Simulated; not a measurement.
# In4Bi4Sb, BLYP: a self-consistent calculation at fixed positions

Program: an electronic-structure code (development build), plane waves with its own PAW datasets. The cell is a crystal's, with a point defect. It was generated, and needn't be a real material.

## Input

Lengths are in Å, energies in eV and positions fractional. Keys for the starting density, mixing and convergence are left out.

```yaml
crystal:
  lattice:
    - [5.037141, 0.026039, -0.036356]
    - [-0.009442, 4.984588, 5.019723]
    - [-0.06152, -4.875938, 4.908394]
  atoms:
    - { symbol: In, position: [0.977733, 0.007686, 0.01905] }
    - { symbol: In, position: [0.982753, 0.476277, 0.487008] }
    - { symbol: In, position: [0.515236, 0.729408, 0.275143] }
    - { symbol: In, position: [0.534232, 0.242493, 0.778197] }
    - { symbol: Bi, position: [0.991122, 0.93546, 0.422063] }
    - { symbol: Bi, position: [0.991044, 0.453862, 0.937099] }
    - { symbol: Bi, position: [0.471825, 0.296728, 0.321394] }
    - { symbol: Bi, position: [0.470458, 0.791957, 0.814551] }
    - { symbol: Sb, position: [0.004962, 0.777439, 0.76121] }
kpoints:
  mp_grid: { grid: [4, 3, 3], shift: [0.5, 0.5, 0.5] }
magnetization:
  spin_polarized: false
scf:
  occupations: { method: fermi_dirac }
  lower_state_search: "off"
hamiltonian:
  pseudopotentials: { kind: paw }
  xc: blyp
basis:
  ecutwfc: 420
```

## Result

- Free energy: -78648.8924 eV per cell, -8738.7658 eV per atom (its zero depends on the PAW datasets)
- Energy extrapolated to zero smearing: -78648.8426 eV per cell
- Valence electrons: 127
- k-points at the start of the run: 18
- Spin: not polarised

Electrons near each atom are the smooth valence density's integral over a sphere (radii in Å: In 1.40, Bi 1.40, Sb 1.40). The spheres may overlap, only waves up to 11 Å⁻¹ are summed, and the values aren't ionic charges.

| Atom | Electrons |
|---|---|
| In 1 | 11.71 |
| In 2 | 11.51 |
| In 3 | 11.46 |
| In 4 | 11.45 |
| Bi 5 | 13.05 |
| Bi 6 | 13.02 |
| Bi 7 | 12.85 |
| Bi 8 | 13.26 |
| Sb 9 | 13.97 |

Long-wave Fourier components of the smooth valence density, as its integral over the cell times exp(-iG·r), in electrons:

| h k l | d, Å | Re | Im |
|---|---|---|---|
| 0 1 0 | 7.074 | 0.55 | 12.3 |
| 0 0 1 | 6.918 | 1.13 | 10.0 |
| 1 0 0 | 5.037 | 12.5 | 2.52 |
| 0 1 1 | 4.963 | -4.51 | 0.54 |
| 0 1 -1 | 4.929 | 12.4 | 0.57 |
| 1 -1 0 | 4.108 | 0.90 | -9.67 |
| 1 0 -1 | 4.106 | 1.72 | -7.66 |
| 1 1 0 | 4.098 | 4.28 | 10.1 |
| 1 0 1 | 4.038 | 0.99 | 8.69 |
| 1 -1 -1 | 3.561 | -12.3 | 27.7 |
| 1 1 -1 | 3.542 | 7.89 | -1.56 |
| 0 2 0 | 3.537 | -11.2 | 23.8 |
| 1 1 1 | 3.510 | -5.78 | -13.8 |
| 1 -1 1 | 3.504 | 6.19 | -8.52 |

This state isn't known to be the ground state.
